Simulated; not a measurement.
# Ru3Zr3B3, PBE: a self-consistent calculation at fixed positions

Program: an electronic-structure code (development build), plane waves with its own PAW datasets. The cell is a known structure type with other elements put in, then strained and with its atoms displaced. It was generated, and needn't be a real material.

## Input

Lengths are in Å, energies in eV and positions fractional. Keys for the starting density, mixing and convergence are left out.

```yaml
crystal:
  lattice:
    - [2.977472, 5.283508, -0.19075]
    - [-3.307511, 5.474056, -0.182222]
    - [-0.004685, -0.118293, 3.253004]
  atoms:
    - { symbol: Ru, position: [0.237377, 0.74347, 0.001642] }
    - { symbol: Ru, position: [0.736303, 0.004735, 0.944105] }
    - { symbol: Ru, position: [0.988752, 0.199512, 0.997669] }
    - { symbol: Zr, position: [0.603557, 0.394388, 0.470691] }
    - { symbol: Zr, position: [0.4024, 0.979906, 0.430402] }
    - { symbol: Zr, position: [0.001749, 0.572078, 0.431953] }
    - { symbol: B, position: [0.012759, 0.994527, 0.459388] }
    - { symbol: B, position: [0.365538, 0.31377, 0.004621] }
    - { symbol: B, position: [0.707492, 0.601037, 0.998381] }
kpoints:
  mp_grid: { grid: [4, 3, 6], shift: [0.0, 0.5, 0.0] }
magnetization:
  spin_polarized: false
scf:
  occupations: { method: fermi_dirac }
  lower_state_search: "off"
hamiltonian:
  pseudopotentials: { kind: paw }
  xc: pbe
basis:
  ecutwfc: 420
```

## Result

- Free energy: -30657.3171 eV per cell, -3406.3686 eV per atom (its zero depends on the PAW datasets)
- Energy extrapolated to zero smearing: -30657.2483 eV per cell
- Valence electrons: 93
- k-points at the start of the run: 38
- Spin: not polarised

Electrons near each atom are the smooth valence density's integral over a sphere (radii in Å: Ru 1.40, Zr 1.40, B 1.15). The spheres may overlap, only waves up to 11 Å⁻¹ are summed, and the values aren't ionic charges.

| Atom | Electrons |
|---|---|
| Ru 1 | 15.74 |
| Ru 2 | 15.77 |
| Ru 3 | 16.09 |
| Zr 4 | 10.70 |
| Zr 5 | 10.54 |
| Zr 6 | 10.47 |
| B 7 | 3.48 |
| B 8 | 2.98 |
| B 9 | 3.06 |

Long-wave Fourier components of the smooth valence density, as its integral over the cell times exp(-iG·r), in electrons:

| h k l | d, Å | Re | Im |
|---|---|---|---|
| 0 1 0 | 5.567 | 10.2 | -0.97 |
| 1 1 0 | 5.361 | 12.3 | 0.41 |
| 1 0 0 | 5.278 | 7.69 | 1.48 |
| 0 0 1 | 3.247 | 13.9 | -3.64 |
| 1 2 0 | 3.191 | -10.4 | 0.55 |
| 1 -1 0 | 3.138 | -14.3 | 5.94 |
| 2 1 0 | 3.027 | -8.02 | -8.23 |
| 1 1 -1 | 2.869 | 16.3 | 0.02 |
| 0 1 -1 | 2.844 | 11.2 | -3.22 |
| 1 0 -1 | 2.816 | 14.2 | 0.15 |
| 0 2 0 | 2.783 | 3.43 | -4.56 |
| 0 1 1 | 2.767 | 12.9 | 3.63 |
| 1 0 1 | 2.717 | 5.82 | 0.11 |
| 1 1 1 | 2.694 | 8.62 | 4.26 |

This state isn't known to be the ground state.
